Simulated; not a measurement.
# Mo4Ir2, r2SCAN +U: a self-consistent calculation at fixed positions

Program: an electronic-structure code (development build), plane waves with its own PAW datasets. The cell is a known structure type with other elements put in, at an estimated volume. It was generated, and needn't be a real material.

## Input

Lengths are in Å, energies in eV and positions fractional. Keys for the starting density, mixing and convergence are left out.

```yaml
crystal:
  lattice:
    - [0.0, 0.0, 4.871759]
    - [3.105997, -3.105997, 2.43588]
    - [3.105997, 3.105997, -2.43588]
  atoms:
    - { symbol: Mo, position: [0.6588, 0.5, 0.8176] }
    - { symbol: Mo, position: [0.1588, 0.1824, 0.5] }
    - { symbol: Mo, position: [0.3412, 0.5, 0.1824] }
    - { symbol: Mo, position: [0.8412, 0.8176, 0.5] }
    - { symbol: Ir, position: [0.25, 0.0, 0.0] }
    - { symbol: Ir, position: [0.75, 0.0, 0.0] }
kpoints:
  mp_grid: { grid: [5, 4, 4], shift: [0.5, 0.5, 0.5] }
magnetization:
  spin_polarized: false
scf:
  occupations: { method: fermi_dirac }
  lower_state_search: "off"
hamiltonian:
  pseudopotentials: { kind: paw }
  xc: r2scan
  hubbard:
    projectors: all-electron-ortho-atomic
    sites: [{ species: Mo, l: d, u_eff: 0.89 }]
basis:
  ecutwfc: 500
```

## Result

- Free energy: -43762.9566 eV per cell, -7293.8261 eV per atom (its zero depends on the PAW datasets)
- Energy extrapolated to zero smearing: -43762.8707 eV per cell
- Valence electrons: 90
- k-points at the start of the run: 26
- Spin: not polarised

Electrons near each atom are the smooth valence density's integral over a sphere (radii in Å: Mo 1.40, Ir 1.40). The spheres may overlap, only waves up to 11 Å⁻¹ are summed, and the values aren't ionic charges.

| Atom | Electrons |
|---|---|
| Mo 1 | 12.71 |
| Mo 2 | 12.71 |
| Mo 3 | 12.71 |
| Mo 4 | 12.71 |
| Ir 5 | 16.73 |
| Ir 6 | 16.73 |

Eigenvalues of the Hubbard occupation matrices (for one spin):

- Mo 1 4d: 0.46 0.51 0.53 0.55 0.56
- Mo 2 4d: 0.46 0.51 0.53 0.55 0.56
- Mo 3 4d: 0.46 0.51 0.53 0.55 0.56
- Mo 4 4d: 0.46 0.51 0.53 0.55 0.56

Long-wave Fourier components of the smooth valence density, as its integral over the cell times exp(-iG·r), in electrons:

| h k l | d, Å | Re | Im |
|---|---|---|---|
| 0 0 1 | 4.393 | 13.9 | 0.00 |
| 0 1 0 | 4.393 | 13.9 | 0.00 |
| 0 1 1 | 3.106 | 7.39 | 0.00 |
| 0 1 -1 | 3.106 | 7.39 | 0.00 |
| 2 1 -1 | 2.436 | 7.98 | 0.00 |
| 1 0 -2 | 2.413 | 17.9 | 0.00 |
| 1 1 -2 | 2.413 | -17.9 | 0.00 |
| 1 2 0 | 2.413 | -17.9 | 0.00 |
| 1 2 -1 | 2.413 | 17.9 | 0.00 |
| 1 0 1 | 2.413 | -17.9 | 0.00 |
| 1 1 1 | 2.413 | 17.9 | 0.00 |
| 1 -1 0 | 2.413 | 17.9 | 0.00 |
| 1 -1 -1 | 2.413 | -17.9 | 0.00 |
| 0 0 2 | 2.196 | 16.8 | 0.00 |

This state isn't known to be the ground state.
